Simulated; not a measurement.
# SiCH3, PBE: a self-consistent calculation at fixed positions

Program: an electronic-structure code (development build), plane waves with its own PAW datasets. The system is an isolated atom, molecule or cluster in a periodic box.

## Input

Lengths are in Å, energies in eV and positions fractional. Keys for the starting density, mixing and convergence are left out.

```yaml
crystal:
  lattice:
    - [11.854999, 0.0, 0.0]
    - [0.0, 11.068754, 0.0]
    - [0.0, 0.0, 12.227071]
  atoms:
    - { symbol: Si, position: [0.45661319, 0.428754004, 0.488686983], spin: 1.0 }
    - { symbol: C, position: [0.560707443, 0.507962944, 0.534532805] }
    - { symbol: H, position: [0.402818022, 0.451605713, 0.385179358] }
    - { symbol: H, position: [0.595805941, 0.571245996, 0.487109061] }
    - { symbol: H, position: [0.597181978, 0.485383759, 0.614820642] }
kpoints:
  mp_grid: { grid: [1, 1, 1], shift: [0.0, 0.0, 0.0] }
magnetization:
  spin_polarized: true
scf:
  occupations: { method: gaussian, width: 0.189 }
hamiltonian:
  pseudopotentials: { kind: paw }
  xc: pbe
basis:
  ecutwfc: 420
```

## Result

- Free energy: -930.7949 eV per cell, -186.1590 eV per atom (its zero depends on the PAW datasets)
- Energy extrapolated to zero smearing: -930.7949 eV per cell
- Valence electrons: 11
- k-points at the start of the run: 1
- Spin: collinear
- Total spin moment of the cell: about 1.0 μB

Electrons near each atom are the smooth valence density's integral over a sphere (radii in Å: Si 1.40, C 1.06, H 0.66). The spheres may overlap, only waves up to 11 Å⁻¹ are summed, and the values aren't ionic charges. The spin moments are the program's own, from other spheres that don't overlap.

| Atom | Electrons | Spin moment, μB |
|---|---|---|
| Si 1 | 3.98 | 0.06 |
| C 2 | 4.45 | 0.00 |
| H 3 | 0.73 | 0.06 |
| H 4 | 0.97 | 0.01 |
| H 5 | 0.84 | 0.00 |

Long-wave Fourier components of the smooth valence density, as its integral over the cell times exp(-iG·r), in electrons:

| h k l | d, Å | Re | Im |
|---|---|---|---|
| 0 0 1 | 12.227 | -9.91 | 0.53 |
| 1 0 0 | 11.855 | -9.52 | 1.03 |
| 0 1 0 | 11.069 | -9.87 | -1.31 |
| 1 0 1 | 8.511 | 7.60 | -1.52 |
| 1 0 -1 | 8.511 | 9.63 | -0.54 |
| 0 1 1 | 8.206 | 8.62 | 0.57 |
| 0 1 -1 | 8.206 | 9.16 | 1.67 |
| 1 1 0 | 8.091 | 7.81 | 0.04 |
| 1 -1 0 | 8.091 | 9.30 | -2.24 |
| 1 1 1 | 6.747 | -5.87 | 0.76 |
| 1 1 -1 | 6.747 | -8.25 | -0.55 |
| 1 -1 1 | 6.747 | -7.68 | 2.43 |
| 1 -1 -1 | 6.747 | -9.14 | 1.71 |
| 0 0 2 | 6.114 | 7.25 | -0.99 |

This state isn't known to be the ground state.
